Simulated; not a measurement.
# TaF3, a composed functional: a self-consistent calculation at fixed positions

Program: an electronic-structure code (development build), plane waves with its own PAW datasets. The cell is strained, with displaced atoms. It was generated, and needn't be a real material.

## Input

Lengths are in Å, energies in eV and positions fractional. Keys for the starting density, mixing and convergence are left out.

```yaml
crystal:
  lattice:
    - [3.891445, -0.032715, 0.006378]
    - [-0.032715, 3.870496, 0.001108]
    - [0.006378, 0.001108, 3.988028]
  atoms:
    - { symbol: Ta, position: [0.988993, 0.010286, 0.000291] }
    - { symbol: F, position: [0.500119, 0.005025, 0.011241] }
    - { symbol: F, position: [0.998005, 0.509703, 0.957932] }
    - { symbol: F, position: [0.017178, 0.008152, 0.501546] }
kpoints:
  mp_grid: { grid: [5, 5, 5], shift: [0.0, 0.5, 0.0] }
magnetization:
  spin_polarized: false
scf:
  occupations: { method: gaussian, width: 0.06 }
  lower_state_search: "off"
hamiltonian:
  pseudopotentials: { kind: paw }
  xc: { exchange: rpw86, correlation: pbe }
basis:
  ecutwfc: 420
```

## Result

- Free energy: -12451.0098 eV per cell, -3112.7524 eV per atom (its zero depends on the PAW datasets)
- Energy extrapolated to zero smearing: -12451.0083 eV per cell
- Valence electrons: 34
- k-points at the start of the run: 63
- Spin: not polarised

Electrons near each atom are the smooth valence density's integral over a sphere (radii in Å: Ta 1.40, F 0.96). The spheres may overlap, only waves up to 11 Å⁻¹ are summed, and the values aren't ionic charges.

| Atom | Electrons |
|---|---|
| Ta 1 | 12.13 |
| F 2 | 6.85 |
| F 3 | 6.85 |
| F 4 | 6.81 |

Long-wave Fourier components of the smooth valence density, as its integral over the cell times exp(-iG·r), in electrons:

| h k l | d, Å | Re | Im |
|---|---|---|---|
| 0 0 1 | 3.988 | 14.3 | 1.21 |
| 1 0 0 | 3.891 | 14.3 | 0.00 |
| 0 1 0 | 3.870 | 14.3 | -0.67 |
| 1 0 1 | 2.790 | 0.65 | 2.83 |
| 1 0 -1 | 2.780 | 0.66 | -0.72 |
| 0 1 1 | 2.778 | 0.87 | -1.68 |
| 0 1 -1 | 2.776 | 1.06 | 1.72 |
| 1 -1 0 | 2.767 | 0.75 | -0.03 |
| 1 1 0 | 2.721 | 0.64 | -0.37 |
| 1 -1 1 | 2.276 | -8.79 | -0.42 |
| 1 -1 -1 | 2.272 | -8.94 | 1.23 |
| 1 1 1 | 2.251 | -8.79 | 0.27 |
| 1 1 -1 | 2.245 | -8.70 | 1.90 |
| 0 0 2 | 1.994 | 14.9 | 1.35 |

This state isn't known to be the ground state.
